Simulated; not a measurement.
# Ir2IO6Cd3, PBEsol: a self-consistent calculation at fixed positions

Program: an electronic-structure code (development build), plane waves with its own PAW datasets. The cell is a known structure type with other elements put in, at an estimated volume. It was generated, and needn't be a real material.

## Input

Lengths are in Å, energies in eV and positions fractional. Keys for the starting density, mixing and convergence are left out.

```yaml
crystal:
  lattice:
    - [2.907391, 5.032046, 0.0]
    - [2.907391, -5.032046, 0.0]
    - [1.979316, 0.0, -6.87326]
  atoms:
    - { symbol: Ir, position: [0.3339, 0.6661, 0.0] }
    - { symbol: Ir, position: [0.6661, 0.3339, 0.0] }
    - { symbol: I, position: [0.0, 0.0, 0.0] }
    - { symbol: O, position: [0.405, 0.405, 0.81] }
    - { symbol: O, position: [0.595, 0.595, 0.19] }
    - { symbol: O, position: [0.727, 0.063, 0.834] }
    - { symbol: O, position: [0.937, 0.273, 0.166] }
    - { symbol: O, position: [0.273, 0.937, 0.166] }
    - { symbol: O, position: [0.063, 0.727, 0.834] }
    - { symbol: Cd, position: [0.832, 0.168, 0.5] }
    - { symbol: Cd, position: [0.168, 0.832, 0.5] }
    - { symbol: Cd, position: [0.5, 0.5, 0.5] }
kpoints:
  mp_grid: { grid: [4, 4, 3], shift: [0.0, 0.0, 0.5] }
magnetization:
  spin_polarized: false
scf:
  occupations: { method: gaussian, width: 0.0199 }
  lower_state_search: "off"
hamiltonian:
  pseudopotentials: { kind: paw }
  xc: pbesol
basis:
  ecutwfc: 420
```

## Result

- Free energy: -58932.1552 eV per cell, -4911.0129 eV per atom (its zero depends on the PAW datasets)
- Energy extrapolated to zero smearing: -58932.1548 eV per cell
- Valence electrons: 147
- k-points at the start of the run: 17
- Spin: not polarised

Electrons near each atom are the smooth valence density's integral over a sphere (radii in Å: Ir 1.40, I 1.40, O 0.95, Cd 1.40). The spheres may overlap, only waves up to 11 Å⁻¹ are summed, and the values aren't ionic charges.

| Atom | Electrons |
|---|---|
| Ir 1 | 15.58 |
| Ir 2 | 15.58 |
| I 3 | 14.87 |
| O 4 | 5.48 |
| O 5 | 5.48 |
| O 6 | 5.50 |
| O 7 | 5.50 |
| O 8 | 5.50 |
| O 9 | 5.50 |
| Cd 10 | 18.61 |
| Cd 11 | 18.61 |
| Cd 12 | 18.73 |

Long-wave Fourier components of the smooth valence density, as its integral over the cell times exp(-iG·r), in electrons:

| h k l | d, Å | Re | Im |
|---|---|---|---|
| 0 0 1 | 6.873 | 6.01 | 0.00 |
| 1 -1 0 | 5.032 | -0.90 | 0.00 |
| 1 0 0 | 4.885 | -1.15 | 0.00 |
| 0 1 0 | 4.885 | -1.15 | 0.00 |
| 1 0 1 | 4.533 | 0.82 | 0.00 |
| 0 1 1 | 4.533 | 0.82 | 0.00 |
| 1 -1 1 | 4.060 | -1.08 | 0.00 |
| 1 -1 -1 | 4.060 | -1.08 | 0.00 |
| 0 1 -1 | 3.593 | 0.81 | 0.00 |
| 1 0 -1 | 3.593 | 0.81 | 0.00 |
| 0 0 2 | 3.437 | 60.4 | 0.00 |
| 1 0 2 | 3.199 | 0.50 | 0.00 |
| 0 1 2 | 3.199 | 0.50 | 0.00 |
| 1 1 1 | 2.881 | -28.9 | 0.00 |

This state isn't known to be the ground state.
